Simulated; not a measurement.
# Ag2Ho, r2SCAN: a self-consistent calculation at fixed positions

Program: an electronic-structure code (development build), plane waves with its own PAW datasets. The cell is a slab in vacuum. It was generated, and needn't be a real material.

## Input

Lengths are in Å, energies in eV and positions fractional. Keys for the starting density, mixing and convergence are left out.

```yaml
crystal:
  lattice:
    - [3.657926, 0.0, 0.0]
    - [0.010468, -3.707096, 0.0]
    - [0.0, 0.0, 20.35729015]
  atoms:
    - { symbol: Ag, position: [0.739438, 0.291934, 0.58245916] }
    - { symbol: Ag, position: [0.704376, 0.235156, 0.41754084] }
    - { symbol: Ho, position: [0.374171, 0.748967, 0.51591317] }
kpoints:
  mp_grid: { grid: [5, 5, 1], shift: [0.5, 0.5, 0.0] }
magnetization:
  spin_polarized: false
scf:
  occupations: { method: fermi_dirac }
hamiltonian:
  pseudopotentials: { kind: paw }
  xc: r2scan
efield:
  axis: 3
  dipole_correction: true
  amplitude: 0.193
basis:
  ecutwfc: 500
```

## Result

- Free energy: -26534.1363 eV per cell, -8844.7121 eV per atom (its zero depends on the PAW datasets)
- Energy extrapolated to zero smearing: -26533.9234 eV per cell
- Valence electrons: 59
- k-points at the start of the run: 13
- Spin: not polarised

Electrons near each atom are the smooth valence density's integral over a sphere (radii in Å: Ag 1.40, Ho 1.40). The spheres may overlap, only waves up to 11 Å⁻¹ are summed, and the values aren't ionic charges.

| Atom | Electrons |
|---|---|
| Ag 1 | 18.15 |
| Ag 2 | 17.97 |
| Ho 3 | 18.99 |

Long-wave Fourier components of the smooth valence density, as its integral over the cell times exp(-iG·r), in electrons:

| h k l | d, Å | Re | Im |
|---|---|---|---|
| 0 0 1 | 20.357 | -53.3 | 2.05 |
| 0 0 2 | 10.179 | 38.2 | -3.93 |
| 0 0 3 | 6.786 | -18.6 | 5.52 |
| 0 0 4 | 5.089 | 0.49 | -6.78 |
| 0 0 5 | 4.072 | 11.5 | 7.69 |
| 0 1 0 | 3.707 | -2.52 | -13.0 |
| 1 0 0 | 3.658 | -15.7 | 17.1 |
| 0 1 1 | 3.647 | 0.46 | 6.77 |
| 0 1 -1 | 3.647 | 3.91 | 11.8 |
| 1 0 1 | 3.600 | 15.7 | -13.0 |
| 1 0 -1 | 3.600 | 14.1 | -13.9 |
| 0 1 2 | 3.483 | 2.01 | 4.76 |
| 0 1 -2 | 3.483 | -4.60 | -3.77 |
| 1 0 2 | 3.442 | -14.3 | 3.12 |

This state isn't known to be the ground state.
